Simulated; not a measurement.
# Mn2I4, PBE +U: a self-consistent calculation at fixed positions

Program: an electronic-structure code (development build), plane waves with its own PAW datasets. The cell matches entry 9009110 of the Crystallography Open Database, at 1.015 times its volume per atom.

## Input

Lengths are in Å, energies in eV and positions fractional. Keys for the starting density, mixing and convergence are left out.

```yaml
crystal:
  lattice:
    - [2.0902625, 3.6204452, 0.0]
    - [6.27078751, -3.6204452, 0.0]
    - [0.0, 0.0, 6.85364917]
  atoms:
    - { symbol: Mn, position: [0.0, 0.0, 0.0], spin: 4.5, spin_axis: [0.0, 0.0, 1.0] }
    - { symbol: Mn, position: [0.5, 0.5, 0.0], spin: 4.5, spin_axis: [0.0, 0.0, 1.0] }
    - { symbol: I, position: [0.0, 0.33333, 0.25] }
    - { symbol: I, position: [0.5, 0.83333, 0.25] }
    - { symbol: I, position: [0.0, 0.66667, 0.75] }
    - { symbol: I, position: [0.5, 0.16667, 0.75] }
kpoints:
  mp_grid: { grid: [4, 3, 3], shift: [0.5, 0.0, 0.5] }
magnetization:
  noncollinear: true
  spin_orbit: false
scf:
  occupations: { method: fermi_dirac }
hamiltonian:
  pseudopotentials: { kind: paw }
  xc: pbe
  hubbard:
    projectors: all-electron-ortho-atomic
    sites: [{ species: Mn, l: d, u_eff: 6.17 }]
basis:
  ecutwfc: 420
```

## Result

- Free energy: -37850.1909 eV per cell, -6308.3651 eV per atom (its zero depends on the PAW datasets)
- Energy extrapolated to zero smearing: -37850.1909 eV per cell
- Valence electrons: 98
- k-points at the start of the run: 10
- Spin: spinor wavefunctions
- Total spin moment of the cell: about (0.0, 0.0, 10.0) μB

Electrons near each atom are the smooth valence density's integral over a sphere (radii in Å: Mn 1.40, I 1.40). The spheres may overlap, only waves up to 11 Å⁻¹ are summed, and the values aren't ionic charges. The spin moments are the program's own, under a smooth weight round each atom that overlaps its neighbours', so an atom can show some of a neighbour's spin and they needn't add up to the total.

| Atom | Electrons | Spin moment (x, y, z), μB |
|---|---|---|
| Mn 1 | 13.65 | 0.00, 0.00, 4.34 |
| Mn 2 | 13.65 | 0.00, 0.00, 4.34 |
| I 3 | 15.11 | 0.00, 0.00, 0.02 |
| I 4 | 15.11 | 0.00, 0.00, 0.02 |
| I 5 | 15.11 | 0.00, 0.00, 0.02 |
| I 6 | 15.11 | 0.00, 0.00, 0.02 |

Eigenvalues of the Hubbard occupation matrices (spin and orbital together):

- Mn 1 3d: 0.01 0.01 0.01 0.07 0.08 1.00 1.00 1.00 1.00 1.00
- Mn 2 3d: 0.01 0.01 0.01 0.07 0.08 1.00 1.00 1.00 1.00 1.00

Long-wave Fourier components of the smooth valence density, as its integral over the cell times exp(-iG·r), in electrons:

| h k l | d, Å | Re | Im |
|---|---|---|---|
| 0 0 1 | 6.854 | 27.2 | 0.00 |
| 1 1 0 | 3.620 | -0.88 | 0.00 |
| 1 -1 0 | 3.620 | -0.88 | 0.00 |
| 0 2 0 | 3.620 | -0.88 | 0.00 |
| 0 0 2 | 3.427 | -23.0 | 0.00 |
| 1 1 1 | 3.201 | -15.9 | 0.00 |
| 1 1 -1 | 3.201 | 58.1 | 0.00 |
| 1 -1 1 | 3.201 | 58.1 | 0.00 |
| 1 -1 -1 | 3.201 | -15.9 | 0.00 |
| 0 2 1 | 3.201 | 58.1 | 0.00 |
| 0 2 -1 | 3.201 | -15.9 | 0.00 |
| 1 1 2 | 2.489 | 34.8 | 0.00 |
| 1 1 -2 | 2.489 | 35.1 | 0.00 |
| 1 -1 2 | 2.489 | 35.1 | 0.00 |

This state isn't known to be the ground state.
